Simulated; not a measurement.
# B15SiAg8, a composed functional: a self-consistent calculation at fixed positions

Program: an electronic-structure code (development build), plane waves with its own PAW datasets. The cell is a crystal's, with a point defect. It was generated, and needn't be a real material.

## Input

Lengths are in Å, energies in eV and positions fractional. Keys for the starting density, mixing and convergence are left out.

```yaml
crystal:
  lattice:
    - [4.585665, 2.642901, 0.022087]
    - [-3.003992, 5.193798, 0.084743]
    - [-0.021907, 0.093033, 6.443231]
  atoms:
    - { symbol: B, position: [0.17523, 0.247748, 0.248177] }
    - { symbol: B, position: [0.180312, 0.252819, 0.745634] }
    - { symbol: B, position: [0.17125, 0.729065, 0.250333] }
    - { symbol: B, position: [0.15685, 0.761985, 0.742768] }
    - { symbol: B, position: [0.63791, 0.986515, 0.249687] }
    - { symbol: B, position: [0.669894, 0.020282, 0.74802] }
    - { symbol: B, position: [0.670651, 0.497008, 0.242292] }
    - { symbol: B, position: [0.658493, 0.483914, 0.757853] }
    - { symbol: B, position: [0.345953, 0.990147, 0.249997] }
    - { symbol: B, position: [0.334263, 0.01332, 0.747273] }
    - { symbol: B, position: [0.316095, 0.505232, 0.247618] }
    - { symbol: B, position: [0.321719, 0.496669, 0.746961] }
    - { symbol: B, position: [0.827777, 0.257084, 0.25181] }
    - { symbol: Si, position: [0.838339, 0.266948, 0.748754] }
    - { symbol: B, position: [0.82884, 0.752466, 0.259071] }
    - { symbol: B, position: [0.833179, 0.744632, 0.754335] }
    - { symbol: Ag, position: [0.999697, 0.016553, 0.997099] }
    - { symbol: Ag, position: [0.991473, 0.004607, 0.488022] }
    - { symbol: Ag, position: [0.001377, 0.504993, 0.998182] }
    - { symbol: Ag, position: [0.007857, 0.511372, 0.506438] }
    - { symbol: Ag, position: [0.488672, 0.256372, 0.001404] }
    - { symbol: Ag, position: [0.512439, 0.253717, 0.499198] }
    - { symbol: Ag, position: [0.493953, 0.739666, 0.004928] }
    - { symbol: Ag, position: [0.513065, 0.75759, 0.506585] }
kpoints:
  mp_grid: { grid: [4, 3, 3], shift: [0.5, 0.5, 0.0] }
magnetization:
  spin_polarized: false
scf:
  occupations: { method: fermi_dirac }
  lower_state_search: "off"
hamiltonian:
  pseudopotentials: { kind: paw }
  xc: { exchange: pbe, correlation: lda }
basis:
  ecutwfc: 420
```

## Result

- Free energy: -64162.2509 eV per cell, -2673.4271 eV per atom (its zero depends on the PAW datasets)
- Energy extrapolated to zero smearing: -64162.1283 eV per cell
- Valence electrons: 201
- k-points at the start of the run: 18
- Spin: not polarised

Electrons near each atom are the smooth valence density's integral over a sphere (radii in Å: B 1.15, Si 1.40, Ag 1.40). The spheres may overlap, only waves up to 11 Å⁻¹ are summed, and the values aren't ionic charges.

| Atom | Electrons |
|---|---|
| B 1 | 3.40 |
| B 2 | 3.82 |
| B 3 | 3.58 |
| B 4 | 3.42 |
| B 5 | 3.60 |
| B 6 | 3.59 |
| B 7 | 3.45 |
| B 8 | 3.78 |
| B 9 | 3.58 |
| B 10 | 3.48 |
| B 11 | 3.63 |
| B 12 | 3.50 |
| B 13 | 3.38 |
| Si 14 | 5.91 |
| B 15 | 3.41 |
| B 16 | 3.35 |
| Ag 17 | 18.62 |
| Ag 18 | 18.65 |
| Ag 19 | 18.75 |
| Ag 20 | 18.78 |
| Ag 21 | 18.75 |
| Ag 22 | 18.74 |
| Ag 23 | 18.61 |
| Ag 24 | 18.62 |

Long-wave Fourier components of the smooth valence density, as its integral over the cell times exp(-iG·r), in electrons:

| h k l | d, Å | Re | Im |
|---|---|---|---|
| 0 0 1 | 6.441 | -0.06 | 0.44 |
| 0 1 0 | 5.998 | -2.04 | -1.47 |
| 1 0 0 | 5.293 | -0.17 | 0.68 |
| 0 1 1 | 4.453 | -1.47 | -3.37 |
| 0 1 -1 | 4.329 | -3.17 | -0.38 |
| 1 0 1 | 4.106 | -0.33 | -3.43 |
| 1 0 -1 | 4.072 | 0.04 | -4.55 |
| 1 -1 0 | 3.972 | 0.62 | 1.79 |
| 1 1 0 | 3.965 | -0.11 | 1.60 |
| 1 1 1 | 3.415 | 1.23 | -4.04 |
| 1 -1 -1 | 3.400 | 1.62 | 0.99 |
| 1 -1 1 | 3.362 | 2.92 | -0.40 |
| 1 1 -1 | 3.340 | 1.42 | -1.90 |
| 0 0 2 | 3.221 | 79.2 | -0.50 |

This state isn't known to be the ground state.
